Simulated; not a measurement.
# O6PtNa2H6, a composed functional: a self-consistent calculation at fixed positions

Program: an electronic-structure code (development build), plane waves with its own PAW datasets. The cell is a known structure type with other elements put in, at an estimated volume, with no exact symmetry. It was generated, and needn't be a real material.

## Input

Lengths are in Å, energies in eV and positions fractional. Keys for the starting density, mixing and convergence are left out.

```yaml
crystal:
  lattice:
    - [2.87221914, 5.06718205, 0.00295871]
    - [-2.88907301, 5.07691266, -0.03875971]
    - [0.03401918, -0.01685587, 4.72731765]
  atoms:
    - { symbol: O, position: [0.295244, 0.728781, 0.255426] }
    - { symbol: O, position: [0.978441, 0.297279, 0.253733] }
    - { symbol: O, position: [0.722492, 0.981199, 0.255964] }
    - { symbol: O, position: [0.699394, 0.269527, 0.746353] }
    - { symbol: O, position: [0.024822, 0.700977, 0.745526] }
    - { symbol: O, position: [0.274418, 0.024094, 0.744785] }
    - { symbol: Pt, position: [0.000367, 0.004559, 0.995983] }
    - { symbol: Na, position: [0.335927, 0.331217, 0.995258] }
    - { symbol: Na, position: [0.664106, 0.667641, 0.998389] }
    - { symbol: H, position: [0.350208, 0.798629, 0.406728] }
    - { symbol: H, position: [0.854293, 0.347254, 0.404541] }
    - { symbol: H, position: [0.806995, 0.849338, 0.408355] }
    - { symbol: H, position: [0.655867, 0.194591, 0.593184] }
    - { symbol: H, position: [0.152996, 0.648472, 0.594502] }
    - { symbol: H, position: [0.199126, 0.145277, 0.59592] }
kpoints:
  mp_grid: { grid: [4, 4, 4], shift: [0.0, 0.5, 0.5] }
magnetization:
  spin_polarized: false
scf:
  occupations: { method: fermi_dirac }
  lower_state_search: "off"
hamiltonian:
  pseudopotentials: { kind: paw }
  xc: { exchange: { rpw86: 0.75, rpbe: 0.25 }, correlation: pbe }
basis:
  ecutwfc: 420
```

## Result

- Free energy: -19103.2749 eV per cell, -1273.5517 eV per atom (its zero depends on the PAW datasets)
- Energy extrapolated to zero smearing: -19103.2749 eV per cell
- Valence electrons: 78
- k-points at the start of the run: 32
- Spin: not polarised

Electrons near each atom are the smooth valence density's integral over a sphere (radii in Å: O 0.95, Pt 1.40, Na 1.40, H 0.66). The spheres may overlap, only waves up to 11 Å⁻¹ are summed, and the values aren't ionic charges.

| Atom | Electrons |
|---|---|
| O 1 | 5.85 |
| O 2 | 5.87 |
| O 3 | 5.81 |
| O 4 | 5.88 |
| O 5 | 5.85 |
| O 6 | 5.87 |
| Pt 7 | 17.20 |
| Na 8 | 8.44 |
| Na 9 | 8.40 |
| H 10 | 1.10 |
| H 11 | 1.12 |
| H 12 | 1.00 |
| H 13 | 1.14 |
| H 14 | 1.09 |
| H 15 | 1.14 |

Long-wave Fourier components of the smooth valence density, as its integral over the cell times exp(-iG·r), in electrons:

| h k l | d, Å | Re | Im |
|---|---|---|---|
| 1 1 0 | 5.072 | 13.3 | -0.19 |
| 0 1 0 | 5.016 | 13.6 | -0.64 |
| 1 0 0 | 5.002 | 12.8 | -0.23 |
| 0 0 1 | 4.727 | 25.1 | 0.67 |
| 1 1 -1 | 3.470 | 7.14 | -0.55 |
| 0 1 -1 | 3.468 | 1.92 | -0.63 |
| 1 0 1 | 3.451 | 6.58 | 0.07 |
| 1 1 1 | 3.446 | 1.64 | -0.34 |
| 1 0 -1 | 3.420 | 1.63 | -0.05 |
| 0 1 1 | 3.413 | 6.65 | -0.28 |
| 1 2 0 | 2.920 | 11.2 | -0.44 |
| 2 1 0 | 2.912 | 10.4 | -0.47 |
| 1 -1 0 | 2.880 | 10.2 | 0.21 |
| 2 2 0 | 2.536 | -5.27 | -0.09 |

This state isn't known to be the ground state.
